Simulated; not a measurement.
# P4Cu4Th2, r2SCAN: a self-consistent calculation at fixed positions

Program: an electronic-structure code (development build), plane waves with its own PAW datasets. The cell is strained, with displaced atoms. It was generated, and needn't be a real material.

## Input

Lengths are in Å, energies in eV and positions fractional. Keys for the starting density, mixing and convergence are left out.

```yaml
crystal:
  lattice:
    - [6.158468, 3.643304, -0.034359]
    - [-1.99446, 3.542218, -0.110693]
    - [0.061297, -0.169886, 6.589468]
  atoms:
    - { symbol: P, position: [0.18903, 0.486436, 0.274938] }
    - { symbol: P, position: [0.660722, 0.982711, 0.283475] }
    - { symbol: P, position: [0.345376, 0.028264, 0.698164] }
    - { symbol: P, position: [0.867405, 0.51892, 0.745635] }
    - { symbol: Cu, position: [0.165659, 0.505132, 0.655815] }
    - { symbol: Cu, position: [0.665147, 0.034665, 0.666888] }
    - { symbol: Cu, position: [0.337935, 0.931819, 0.304695] }
    - { symbol: Cu, position: [0.788341, 0.470844, 0.402239] }
    - { symbol: Th, position: [0.008087, 0.010946, 0.031365] }
    - { symbol: Th, position: [0.53776, 0.479288, 0.019147] }
kpoints:
  mp_grid: { grid: [3, 5, 3], shift: [0.5, 0.0, 0.0] }
magnetization:
  spin_polarized: false
scf:
  occupations: { method: fermi_dirac, width: 0.0513 }
  lower_state_search: "off"
hamiltonian:
  pseudopotentials: { kind: paw }
  xc: r2scan
basis:
  ecutwfc: 500
```

## Result

- Free energy: -56057.6380 eV per cell, -5605.7638 eV per atom (its zero depends on the PAW datasets)
- Energy extrapolated to zero smearing: -56057.6360 eV per cell
- Valence electrons: 120
- k-points at the start of the run: 23
- Spin: not polarised

Electrons near each atom are the smooth valence density's integral over a sphere (radii in Å: P 1.39, Cu 1.40, Th 1.40). The spheres may overlap, only waves up to 11 Å⁻¹ are summed, and the values aren't ionic charges.

| Atom | Electrons |
|---|---|
| P 1 | 4.88 |
| P 2 | 4.89 |
| P 3 | 4.61 |
| P 4 | 4.83 |
| Cu 5 | 18.71 |
| Cu 6 | 18.62 |
| Cu 7 | 18.94 |
| Cu 8 | 18.66 |
| Th 9 | 8.49 |
| Th 10 | 8.52 |

Long-wave Fourier components of the smooth valence density, as its integral over the cell times exp(-iG·r), in electrons:

| h k l | d, Å | Re | Im |
|---|---|---|---|
| 1 0 0 | 7.154 | -5.18 | 3.13 |
| 0 0 1 | 6.582 | -24.2 | 0.28 |
| 1 0 -1 | 4.865 | 4.70 | -11.7 |
| 1 0 1 | 4.823 | -4.59 | 0.49 |
| 0 1 0 | 4.060 | -1.61 | -0.54 |
| 2 0 0 | 3.577 | -30.4 | -8.23 |
| 1 1 0 | 3.563 | -11.2 | -2.89 |
| 0 1 -1 | 3.542 | 0.97 | 5.36 |
| 1 -1 0 | 3.499 | -32.6 | 0.31 |
| 0 1 1 | 3.375 | 14.8 | -3.89 |
| 0 0 2 | 3.291 | -19.5 | -6.06 |
| 1 1 -1 | 3.204 | 56.7 | 11.6 |
| 2 0 -1 | 3.154 | -2.34 | -0.55 |
| 1 -1 1 | 3.145 | -1.56 | -2.01 |

This state isn't known to be the ground state.
